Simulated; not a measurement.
# AlEu, PBE: a self-consistent calculation at fixed positions

Program: an electronic-structure code (development build), plane waves with its own PAW datasets. The cell is a known structure type with other elements put in, then strained and with its atoms displaced. It was generated, and needn't be a real material.

## Input

Lengths are in Å, energies in eV and positions fractional. Keys for the starting density, mixing and convergence are left out.

```yaml
crystal:
  lattice:
    - [0.118862, 2.916233, 2.939262]
    - [2.948915, 0.112707, 2.945416]
    - [3.021201, 2.994674, 0.040421]
  atoms:
    - { symbol: Al, position: [0.93158, 0.079872, 0.955754] }
    - { symbol: Eu, position: [0.500401, 0.455451, 0.510894] }
kpoints:
  mp_grid: { grid: [6, 6, 5], shift: [0.0, 0.0, 0.5] }
magnetization:
  spin_polarized: false
scf:
  occupations: { method: fermi_dirac }
  lower_state_search: "off"
hamiltonian:
  pseudopotentials: { kind: paw }
  xc: pbe
basis:
  ecutwfc: 420
```

## Result

- Free energy: -9296.4756 eV per cell, -4648.2378 eV per atom (its zero depends on the PAW datasets)
- Energy extrapolated to zero smearing: -9296.0744 eV per cell
- Valence electrons: 20
- k-points at the start of the run: 92
- Spin: not polarised

Electrons near each atom are the smooth valence density's integral over a sphere (radii in Å: Al 1.40, Eu 1.40). The spheres may overlap, only waves up to 11 Å⁻¹ are summed, and the values aren't ionic charges.

| Atom | Electrons |
|---|---|
| Al 1 | 2.18 |
| Eu 2 | 14.89 |

Long-wave Fourier components of the smooth valence density, as its integral over the cell times exp(-iG·r), in electrons:

| h k l | d, Å | Re | Im |
|---|---|---|---|
| 1 1 1 | 3.471 | -9.73 | -2.05 |
| 0 0 1 | 3.408 | -9.86 | 0.99 |
| 0 1 0 | 3.296 | -9.35 | -3.30 |
| 1 0 0 | 3.287 | -9.71 | 0.36 |
| 1 1 0 | 2.922 | 9.35 | 2.48 |
| 0 1 1 | 2.921 | 9.48 | 1.82 |
| 1 0 1 | 2.894 | 9.44 | -0.33 |
| 1 1 2 | 2.127 | 6.34 | 0.85 |
| 1 2 1 | 2.082 | 5.47 | 3.02 |
| 2 1 1 | 2.068 | 6.03 | 1.20 |
| 1 0 -1 | 2.050 | 6.06 | 0.38 |
| 0 1 -1 | 2.045 | 5.69 | 2.20 |
| 1 -1 0 | 1.992 | 5.59 | -1.75 |
| 1 2 2 | 1.802 | -4.65 | -1.98 |

This state isn't known to be the ground state.
